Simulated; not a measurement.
# HgLu, PBE: a self-consistent calculation at fixed positions

Program: an electronic-structure code (development build), plane waves with its own PAW datasets. The cell matches entry 1523433 of the Crystallography Open Database, at 0.986 times its volume per atom.

## Input

Lengths are in Å, energies in eV and positions fractional. Keys for the starting density, mixing and convergence are left out.

```yaml
crystal:
  lattice:
    - [3.58981, 0.0, 0.0]
    - [0.0, 3.58981, 0.0]
    - [0.0, 0.0, 3.58981]
  atoms:
    - { symbol: Hg, position: [0.0, 0.0, 0.0] }
    - { symbol: Lu, position: [0.5, 0.5, 0.5] }
kpoints:
  mp_grid: { grid: [5, 5, 5], shift: [0.0, 0.0, 0.0] }
magnetization:
  spin_polarized: false
scf:
  occupations: { method: fermi_dirac }
  lower_state_search: "off"
hamiltonian:
  pseudopotentials: { kind: paw }
  xc: pbe
basis:
  ecutwfc: 420
```

## Result

- Free energy: -28546.6971 eV per cell, -14273.3485 eV per atom (its zero depends on the PAW datasets)
- Energy extrapolated to zero smearing: -28546.6590 eV per cell
- Valence electrons: 45
- k-points at the start of the run: 10
- Spin: not polarised

Electrons near each atom are the smooth valence density's integral over a sphere (radii in Å: Hg 1.40, Lu 1.40). The spheres may overlap, only waves up to 11 Å⁻¹ are summed, and the values aren't ionic charges.

| Atom | Electrons |
|---|---|
| Hg 1 | 18.75 |
| Lu 2 | 22.83 |

Long-wave Fourier components of the smooth valence density, as its integral over the cell times exp(-iG·r), in electrons:

| h k l | d, Å | Re | Im |
|---|---|---|---|
| 0 0 1 | 3.590 | -4.56 | 0.00 |
| 0 1 0 | 3.590 | -4.56 | 0.00 |
| 1 0 0 | 3.590 | -4.56 | 0.00 |
| 0 1 1 | 2.538 | 26.0 | 0.00 |
| 0 1 -1 | 2.538 | 26.0 | 0.00 |
| 1 0 1 | 2.538 | 26.0 | 0.00 |
| 1 0 -1 | 2.538 | 26.0 | 0.00 |
| 1 1 0 | 2.538 | 26.0 | 0.00 |
| 1 -1 0 | 2.538 | 26.0 | 0.00 |
| 1 1 1 | 2.073 | -4.97 | 0.00 |
| 1 1 -1 | 2.073 | -4.97 | 0.00 |
| 1 -1 1 | 2.073 | -4.97 | 0.00 |
| 1 -1 -1 | 2.073 | -4.97 | 0.00 |
| 0 0 2 | 1.795 | 17.5 | 0.00 |

This state isn't known to be the ground state.
